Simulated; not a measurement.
# Lu2Te2O2, r2SCAN: a self-consistent calculation at fixed positions

Program: an electronic-structure code (development build), plane waves with its own PAW datasets. The cell is a known structure type with other elements put in, at an estimated volume, with no exact symmetry. It was generated, and needn't be a real material.

## Input

Lengths are in Å, energies in eV and positions fractional. Keys for the starting density, mixing and convergence are left out.

```yaml
crystal:
  lattice:
    - [3.85669018, 0.04214299, -0.07360923]
    - [0.04214299, 3.97694568, 0.04691784]
    - [-0.13460093, 0.08579504, 7.3141634]
  atoms:
    - { symbol: Lu, position: [0.214534, 0.249959, 0.178416] }
    - { symbol: Lu, position: [0.728364, 0.75316, 0.820128] }
    - { symbol: Te, position: [0.264862, 0.259209, 0.648672] }
    - { symbol: Te, position: [0.7553, 0.739194, 0.373445] }
    - { symbol: O, position: [0.768309, 0.239875, 0.015296] }
    - { symbol: O, position: [0.248878, 0.800168, 0.015099] }
kpoints:
  mp_grid: { grid: [5, 5, 3], shift: [0.5, 0.0, 0.5] }
magnetization:
  spin_polarized: false
scf:
  occupations: { method: fermi_dirac }
  lower_state_search: "off"
hamiltonian:
  pseudopotentials: { kind: paw }
  xc: r2scan
total_charge: -2
basis:
  ecutwfc: 500
```

## Result

- Free energy: -44594.3206 eV per cell, -7432.3868 eV per atom (its zero depends on the PAW datasets)
- Energy extrapolated to zero smearing: -44594.3206 eV per cell
- Valence electrons: 96
- k-points at the start of the run: 38
- Spin: not polarised

Electrons near each atom are the smooth valence density's integral over a sphere (radii in Å: Lu 1.40, Te 1.40, O 0.95). The spheres may overlap, only waves up to 11 Å⁻¹ are summed, and the values aren't ionic charges.

| Atom | Electrons |
|---|---|
| Lu 1 | 23.20 |
| Lu 2 | 23.01 |
| Te 3 | 14.56 |
| Te 4 | 14.55 |
| O 5 | 5.80 |
| O 6 | 5.77 |

Long-wave Fourier components of the smooth valence density, as its integral over the cell times exp(-iG·r), in electrons:

| h k l | d, Å | Re | Im |
|---|---|---|---|
| 0 0 1 | 7.309 | 12.6 | 0.26 |
| 0 1 0 | 3.975 | 0.91 | -0.26 |
| 1 0 0 | 3.854 | 1.59 | 0.30 |
| 0 0 2 | 3.654 | -17.5 | -1.65 |
| 0 1 1 | 3.528 | -14.5 | -1.36 |
| 1 0 -1 | 3.464 | 18.4 | 5.87 |
| 0 1 -1 | 3.457 | 20.2 | -1.70 |
| 1 0 1 | 3.357 | -15.0 | -8.19 |
| 1 1 0 | 2.798 | -41.6 | -6.10 |
| 1 -1 0 | 2.737 | 40.9 | 4.34 |
| 0 1 2 | 2.723 | -40.6 | 1.79 |
| 1 0 -2 | 2.703 | 41.3 | 5.46 |
| 0 1 -2 | 2.659 | 42.8 | 2.07 |
| 1 1 -1 | 2.623 | 8.27 | -2.56 |

This state isn't known to be the ground state.
